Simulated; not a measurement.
# Li2Pt3Pd, PBE: a self-consistent calculation at fixed positions

Program: an electronic-structure code (development build), plane waves with its own PAW datasets. The cell is a crystal's, with a point defect. It was generated, and needn't be a real material.

## Input

Lengths are in Å, energies in eV and positions fractional. Keys for the starting density, mixing and convergence are left out.

```yaml
crystal:
  lattice:
    - [-0.018696, 3.827101, 3.834926]
    - [3.813368, -0.01203, 3.828261]
    - [3.813034, 3.820102, -0.011696]
  atoms:
    - { symbol: Li, position: [0.963131, 0.972001, 0.014694] }
    - { symbol: Li, position: [0.242605, 0.277088, 0.267198] }
    - { symbol: Pt, position: [0.615707, 0.619118, 0.649381] }
    - { symbol: Pd, position: [0.136028, 0.638967, 0.609157] }
    - { symbol: Pt, position: [0.636807, 0.61712, 0.166894] }
    - { symbol: Pt, position: [0.63086, 0.134445, 0.62925] }
kpoints:
  mp_grid: { grid: [4, 4, 4], shift: [0.5, 0.0, 0.0] }
magnetization:
  spin_polarized: false
scf:
  occupations: { method: fermi_dirac }
  lower_state_search: "off"
hamiltonian:
  pseudopotentials: { kind: paw }
  xc: pbe
basis:
  ecutwfc: 420
```

## Result

- Free energy: -44952.8829 eV per cell, -7492.1472 eV per atom (its zero depends on the PAW datasets)
- Energy extrapolated to zero smearing: -44952.8263 eV per cell
- Valence electrons: 78
- k-points at the start of the run: 32
- Spin: not polarised

Electrons near each atom are the smooth valence density's integral over a sphere (radii in Å: Li 1.40, Pt 1.40, Pd 1.40). The spheres may overlap, only waves up to 11 Å⁻¹ are summed, and the values aren't ionic charges.

| Atom | Electrons |
|---|---|
| Li 1 | 2.48 |
| Li 2 | 2.44 |
| Pt 3 | 16.95 |
| Pd 4 | 17.27 |
| Pt 5 | 16.97 |
| Pt 6 | 16.93 |

Long-wave Fourier components of the smooth valence density, as its integral over the cell times exp(-iG·r), in electrons:

| h k l | d, Å | Re | Im |
|---|---|---|---|
| 1 0 0 | 4.435 | -17.5 | 17.7 |
| 0 1 0 | 4.425 | -18.9 | 17.8 |
| 0 0 1 | 4.424 | -20.3 | 16.2 |
| 1 1 1 | 4.406 | -21.2 | -12.8 |
| 1 1 0 | 3.837 | 4.16 | 1.49 |
| 1 0 1 | 3.830 | 1.84 | 0.33 |
| 0 1 1 | 3.822 | 2.62 | -0.09 |
| 1 0 -1 | 2.715 | 2.42 | 2.68 |
| 0 1 -1 | 2.712 | 4.24 | -2.51 |
| 1 -1 0 | 2.712 | 2.31 | -0.93 |
| 2 1 1 | 2.709 | 1.43 | -3.05 |
| 1 2 1 | 2.702 | 3.60 | -1.70 |
| 1 1 2 | 2.699 | 5.57 | 5.98 |
| 2 1 0 | 2.316 | 13.6 | 14.0 |

This state isn't known to be the ground state.
